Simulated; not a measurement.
# Sb4Pt4Si4, PBE: a self-consistent calculation at fixed positions

Program: an electronic-structure code (development build), plane waves with its own PAW datasets. The cell is a known structure type with other elements put in, at an estimated volume. It was generated, and needn't be a real material.

## Input

Lengths are in Å, energies in eV and positions fractional. Keys for the starting density, mixing and convergence are left out.

```yaml
crystal:
  lattice:
    - [6.804981, 0.0, 0.0]
    - [0.0, 4.346611, 0.0]
    - [0.0, 0.0, 7.530239]
  atoms:
    - { symbol: Sb, position: [0.975, 0.25, 0.697] }
    - { symbol: Sb, position: [0.525, 0.75, 0.197] }
    - { symbol: Sb, position: [0.475, 0.25, 0.803] }
    - { symbol: Sb, position: [0.025, 0.75, 0.303] }
    - { symbol: Pt, position: [0.215, 0.25, 0.107] }
    - { symbol: Pt, position: [0.285, 0.75, 0.607] }
    - { symbol: Pt, position: [0.715, 0.25, 0.393] }
    - { symbol: Pt, position: [0.785, 0.75, 0.893] }
    - { symbol: Si, position: [0.327, 0.25, 0.415] }
    - { symbol: Si, position: [0.173, 0.75, 0.915] }
    - { symbol: Si, position: [0.827, 0.25, 0.085] }
    - { symbol: Si, position: [0.673, 0.75, 0.585] }
kpoints:
  mp_grid: { grid: [3, 4, 3], shift: [0.5, 0.0, 0.5] }
magnetization:
  spin_polarized: false
scf:
  occupations: { method: gaussian, width: 0.0394 }
  lower_state_search: "off"
hamiltonian:
  pseudopotentials: { kind: paw }
  xc: pbe
basis:
  ecutwfc: 420
```

## Result

- Free energy: -78574.5875 eV per cell, -6547.8823 eV per atom (its zero depends on the PAW datasets)
- Energy extrapolated to zero smearing: -78574.5833 eV per cell
- Valence electrons: 148
- k-points at the start of the run: 12
- Spin: not polarised

Electrons near each atom are the smooth valence density's integral over a sphere (radii in Å: Sb 1.40, Pt 1.40, Si 1.40). The spheres may overlap, only waves up to 11 Å⁻¹ are summed, and the values aren't ionic charges.

| Atom | Electrons |
|---|---|
| Sb 1 | 13.00 |
| Sb 2 | 13.00 |
| Sb 3 | 13.00 |
| Sb 4 | 13.00 |
| Pt 5 | 17.10 |
| Pt 6 | 17.10 |
| Pt 7 | 17.10 |
| Pt 8 | 17.10 |
| Si 9 | 3.36 |
| Si 10 | 3.36 |
| Si 11 | 3.36 |
| Si 12 | 3.36 |

Long-wave Fourier components of the smooth valence density, as its integral over the cell times exp(-iG·r), in electrons:

| h k l | d, Å | Re | Im |
|---|---|---|---|
| 1 0 1 | 5.049 | -1.32 | 0.00 |
| 1 0 -1 | 5.049 | -1.32 | 0.00 |
| 0 0 2 | 3.765 | -17.7 | 0.00 |
| 0 1 1 | 3.764 | 3.48 | 0.00 |
| 0 1 -1 | 3.764 | -3.48 | 0.00 |
| 2 0 0 | 3.402 | -9.90 | 0.00 |
| 1 0 2 | 3.295 | -37.0 | 0.00 |
| 1 0 -2 | 3.295 | 37.0 | 0.00 |
| 1 1 1 | 3.294 | -33.8 | 0.00 |
| 1 1 -1 | 3.294 | -33.8 | 0.00 |
| 1 -1 1 | 3.294 | 33.8 | 0.00 |
| 1 -1 -1 | 3.294 | 33.8 | 0.00 |
| 2 0 1 | 3.101 | -20.5 | 0.00 |
| 2 0 -1 | 3.101 | 20.5 | 0.00 |

This state isn't known to be the ground state.
